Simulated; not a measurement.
# Ru3TbB2, a composed functional: a self-consistent calculation at fixed positions

Program: an electronic-structure code (development build), plane waves with its own PAW datasets. The cell is a known structure type with other elements put in, then strained and with its atoms displaced. It was generated, and needn't be a real material.

## Input

Lengths are in Å, energies in eV and positions fractional. Keys for the starting density, mixing and convergence are left out.

```yaml
crystal:
  lattice:
    - [4.318725, 7.198187, -0.03206]
    - [-4.168704, 7.111572, -0.022992]
    - [-0.004181, -0.014653, 3.842086]
  atoms:
    - { symbol: Ru, position: [0.507345, 0.460793, 0.503746] }
    - { symbol: Ru, position: [0.480349, 0.013961, 0.458599] }
    - { symbol: Ru, position: [0.991859, 0.511764, 0.497807] }
    - { symbol: Tb, position: [0.982577, 0.010861, 0.022207] }
    - { symbol: B, position: [0.319937, 0.331127, 0.966672] }
    - { symbol: B, position: [0.664243, 0.680154, 0.029606] }
kpoints:
  mp_grid: { grid: [3, 3, 5], shift: [0.0, 0.0, 0.0] }
magnetization:
  spin_polarized: false
scf:
  occupations: { method: fermi_dirac }
  lower_state_search: "off"
hamiltonian:
  pseudopotentials: { kind: paw }
  xc:
    exchange: { pbe: { weight: 1.0, kappa: 1.181, mu: 0.1936 } }
    correlation: pbe
basis:
  ecutwfc: 420
```

## Result

- Free energy: -27794.0801 eV per cell, -4632.3467 eV per atom (its zero depends on the PAW datasets)
- Energy extrapolated to zero smearing: -27793.3220 eV per cell
- Valence electrons: 73
- k-points at the start of the run: 23
- Spin: not polarised

Electrons near each atom are the smooth valence density's integral over a sphere (radii in Å: Ru 1.40, Tb 1.40, B 1.15). The spheres may overlap, only waves up to 11 Å⁻¹ are summed, and the values aren't ionic charges.

| Atom | Electrons |
|---|---|
| Ru 1 | 14.38 |
| Ru 2 | 14.38 |
| Ru 3 | 14.38 |
| Tb 4 | 16.68 |
| B 5 | 1.90 |
| B 6 | 1.88 |

Long-wave Fourier components of the smooth valence density, as its integral over the cell times exp(-iG·r), in electrons:

| h k l | d, Å | Re | Im |
|---|---|---|---|
| 1 0 0 | 7.366 | -0.14 | 1.37 |
| 0 1 0 | 7.233 | 0.30 | -4.85 |
| 1 1 0 | 7.154 | -0.98 | 3.38 |
| 1 -1 0 | 4.243 | 5.38 | -4.75 |
| 2 1 0 | 4.195 | 5.55 | 2.08 |
| 1 2 0 | 4.121 | 6.78 | -6.22 |
| 0 0 1 | 3.842 | -17.5 | -4.70 |
| 2 0 0 | 3.683 | 44.4 | 5.60 |
| 0 2 0 | 3.617 | 42.8 | 0.00 |
| 2 2 0 | 3.577 | 44.0 | 5.67 |
| 1 0 -1 | 3.414 | 20.9 | 0.92 |
| 1 0 1 | 3.398 | 21.6 | 2.10 |
| 0 1 -1 | 3.396 | 21.6 | 6.55 |
| 1 1 -1 | 3.396 | 21.9 | -2.88 |

This state isn't known to be the ground state.
